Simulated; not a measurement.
# S16Ga4In4Cd4, PBE: a self-consistent calculation at fixed positions

Program: an electronic-structure code (development build), plane waves with its own PAW datasets. The cell is a crystal's, with a point defect. It was generated, and needn't be a real material.

## Input

Lengths are in Å, energies in eV and positions fractional. Keys for the starting density, mixing and convergence are left out.

```yaml
crystal:
  lattice:
    - [6.076612, 3.24913, -0.125853]
    - [-4.097143, 6.578053, -0.021975]
    - [-0.186675, -0.149015, 13.07325]
  atoms:
    - { symbol: S, position: [0.999583, 0.00227, 0.346506] }
    - { symbol: S, position: [0.996615, 0.496419, 0.338692] }
    - { symbol: S, position: [0.496597, 0.243792, 0.350031] }
    - { symbol: S, position: [0.501199, 0.763439, 0.351973] }
    - { symbol: S, position: [0.184629, 0.246852, 0.110567] }
    - { symbol: S, position: [0.167053, 0.751606, 0.095607] }
    - { symbol: S, position: [0.658807, 0.999726, 0.098054] }
    - { symbol: S, position: [0.664717, 0.502276, 0.094813] }
    - { symbol: Ga, position: [0.16239, 0.241538, 0.277932] }
    - { symbol: Ga, position: [0.174289, 0.739009, 0.285774] }
    - { symbol: Ga, position: [0.65964, 0.99987, 0.284697] }
    - { symbol: Ga, position: [0.663652, 0.50241, 0.284104] }
    - { symbol: In, position: [0.156559, 0.245783, 0.807264] }
    - { symbol: In, position: [0.171622, 0.748625, 0.807978] }
    - { symbol: In, position: [0.664165, 0.996742, 0.802778] }
    - { symbol: In, position: [0.656934, 0.48837, 0.803795] }
    - { symbol: Cd, position: [0.972209, 0.998713, 0.537135] }
    - { symbol: Cd, position: [0.014386, 0.501217, 0.535349] }
    - { symbol: Cd, position: [0.50433, 0.250616, 0.539118] }
    - { symbol: S, position: [0.498942, 0.759087, 0.536576] }
    - { symbol: Cd, position: [0.339884, 0.491027, 0.928524] }
    - { symbol: S, position: [0.32837, 0.994538, 0.922028] }
    - { symbol: S, position: [0.827038, 0.241318, 0.927124] }
    - { symbol: S, position: [0.836705, 0.741017, 0.924281] }
    - { symbol: S, position: [0.161405, 0.239037, 0.609553] }
    - { symbol: S, position: [0.170168, 0.745809, 0.613359] }
    - { symbol: S, position: [0.667494, 0.015901, 0.611541] }
    - { symbol: S, position: [0.667674, 0.504041, 0.619312] }
kpoints:
  mp_grid: { grid: [3, 3, 2], shift: [0.0, 0.0, 0.5] }
magnetization:
  spin_polarized: false
scf:
  occupations: { method: fermi_dirac }
  lower_state_search: "off"
hamiltonian:
  pseudopotentials: { kind: paw }
  xc: pbe
basis:
  ecutwfc: 420
```

## Result

- Free energy: -84974.6414 eV per cell, -3034.8086 eV per atom (its zero depends on the PAW datasets)
- Energy extrapolated to zero smearing: -84974.3809 eV per cell
- Valence electrons: 280
- k-points at the start of the run: 9
- Spin: not polarised

Electrons near each atom are the smooth valence density's integral over a sphere (radii in Å: S 1.32, Ga 1.40, In 1.40, Cd 1.40). The spheres may overlap, only waves up to 11 Å⁻¹ are summed, and the values aren't ionic charges.

| Atom | Electrons |
|---|---|
| S 1 | 5.38 |
| S 2 | 5.40 |
| S 3 | 5.39 |
| S 4 | 5.35 |
| S 5 | 5.13 |
| S 6 | 4.97 |
| S 7 | 4.95 |
| S 8 | 4.98 |
| Ga 9 | 12.15 |
| Ga 10 | 11.98 |
| Ga 11 | 12.05 |
| Ga 12 | 11.91 |
| In 13 | 11.37 |
| In 14 | 11.40 |
| In 15 | 11.32 |
| In 16 | 11.42 |
| Cd 17 | 18.92 |
| Cd 18 | 18.83 |
| Cd 19 | 18.91 |
| S 20 | 5.14 |
| Cd 21 | 18.65 |
| S 22 | 5.07 |
| S 23 | 5.05 |
| S 24 | 5.03 |
| S 25 | 5.44 |
| S 26 | 5.38 |
| S 27 | 5.46 |
| S 28 | 5.37 |

Long-wave Fourier components of the smooth valence density, as its integral over the cell times exp(-iG·r), in electrons:

| h k l | d, Å | Re | Im |
|---|---|---|---|
| 0 0 1 | 13.066 | -34.4 | 11.4 |
| 0 1 0 | 7.733 | -12.0 | -14.9 |
| 1 0 0 | 6.872 | 3.68 | -10.1 |
| 0 1 -1 | 6.676 | -16.5 | 17.2 |
| 0 1 1 | 6.633 | -9.05 | 6.09 |
| 0 0 2 | 6.533 | -1.88 | 26.6 |
| 1 0 -1 | 6.176 | -21.7 | -12.2 |
| 1 0 1 | 5.993 | -15.5 | -12.6 |
| 1 -1 0 | 5.314 | 5.20 | 2.15 |
| 0 1 -2 | 5.009 | -0.89 | -0.27 |
| 1 1 0 | 4.976 | 7.40 | 26.8 |
| 0 1 2 | 4.973 | -14.0 | -19.4 |
| 1 -1 -1 | 4.963 | 9.77 | 13.3 |
| 1 -1 1 | 4.883 | 6.82 | 19.3 |

This state isn't known to be the ground state.
